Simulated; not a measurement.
# Cl6Ti2Cs2, PBE: a self-consistent calculation at fixed positions

Program: an electronic-structure code (development build), plane waves with its own PAW datasets. The cell is a known structure type with other elements put in, at an estimated volume. It was generated, and needn't be a real material.

## Input

Lengths are in Å, energies in eV and positions fractional. Keys for the starting density, mixing and convergence are left out.

```yaml
crystal:
  lattice:
    - [3.72382, 6.449846, 0.0]
    - [-3.72382, 6.449846, 0.0]
    - [0.0, 0.0, 6.183993]
  atoms:
    - { symbol: Cl, position: [0.163, 0.163, 0.25] }
    - { symbol: Cl, position: [0.837, 0.326, 0.75] }
    - { symbol: Cl, position: [0.674, 0.163, 0.25] }
    - { symbol: Cl, position: [0.837, 0.837, 0.75] }
    - { symbol: Cl, position: [0.163, 0.674, 0.25] }
    - { symbol: Cl, position: [0.326, 0.837, 0.75] }
    - { symbol: Ti, position: [0.0, 0.0, 0.0] }
    - { symbol: Ti, position: [0.0, 0.0, 0.5] }
    - { symbol: Cs, position: [0.3333, 0.3334, 0.75] }
    - { symbol: Cs, position: [0.6666, 0.6667, 0.25] }
kpoints:
  mp_grid: { grid: [3, 3, 3], shift: [0.0, 0.0, 0.5] }
magnetization:
  spin_polarized: false
scf:
  occupations: { method: fermi_dirac, width: 0.0863 }
  lower_state_search: "off"
hamiltonian:
  pseudopotentials: { kind: paw }
  xc: pbe
basis:
  ecutwfc: 420
```

## Result

- Free energy: -22834.0717 eV per cell, -2283.4072 eV per atom (its zero depends on the PAW datasets)
- Energy extrapolated to zero smearing: -22833.8746 eV per cell
- Valence electrons: 84
- k-points at the start of the run: 8
- Spin: not polarised

Electrons near each atom are the smooth valence density's integral over a sphere (radii in Å: Cl 1.28, Ti 1.40, Cs 1.40). The spheres may overlap, only waves up to 11 Å⁻¹ are summed, and the values aren't ionic charges.

| Atom | Electrons |
|---|---|
| Cl 1 | 6.22 |
| Cl 2 | 6.22 |
| Cl 3 | 6.22 |
| Cl 4 | 6.22 |
| Cl 5 | 6.22 |
| Cl 6 | 6.22 |
| Ti 7 | 10.68 |
| Ti 8 | 10.68 |
| Cs 9 | 6.68 |
| Cs 10 | 6.68 |

Long-wave Fourier components of the smooth valence density, as its integral over the cell times exp(-iG·r), in electrons:

| h k l | d, Å | Re | Im |
|---|---|---|---|
| 1 1 0 | 6.450 | 21.2 | 0.00 |
| 0 1 0 | 6.450 | 21.2 | 0.00 |
| 1 0 0 | 6.450 | 21.2 | 0.00 |
| 1 1 1 | 4.464 | -0.55 | 0.00 |
| 1 1 -1 | 4.464 | 0.55 | 0.00 |
| 0 1 1 | 4.464 | 0.54 | 0.00 |
| 0 1 -1 | 4.464 | -0.54 | 0.00 |
| 1 0 1 | 4.464 | 0.54 | 0.00 |
| 1 0 -1 | 4.464 | -0.54 | 0.00 |
| 1 2 0 | 3.724 | 16.3 | 0.00 |
| 2 1 0 | 3.724 | 16.3 | 0.00 |
| 1 -1 0 | 3.724 | 16.3 | 0.01 |
| 2 2 0 | 3.225 | 0.42 | 0.00 |
| 0 2 0 | 3.225 | 0.42 | 0.00 |

This state isn't known to be the ground state.
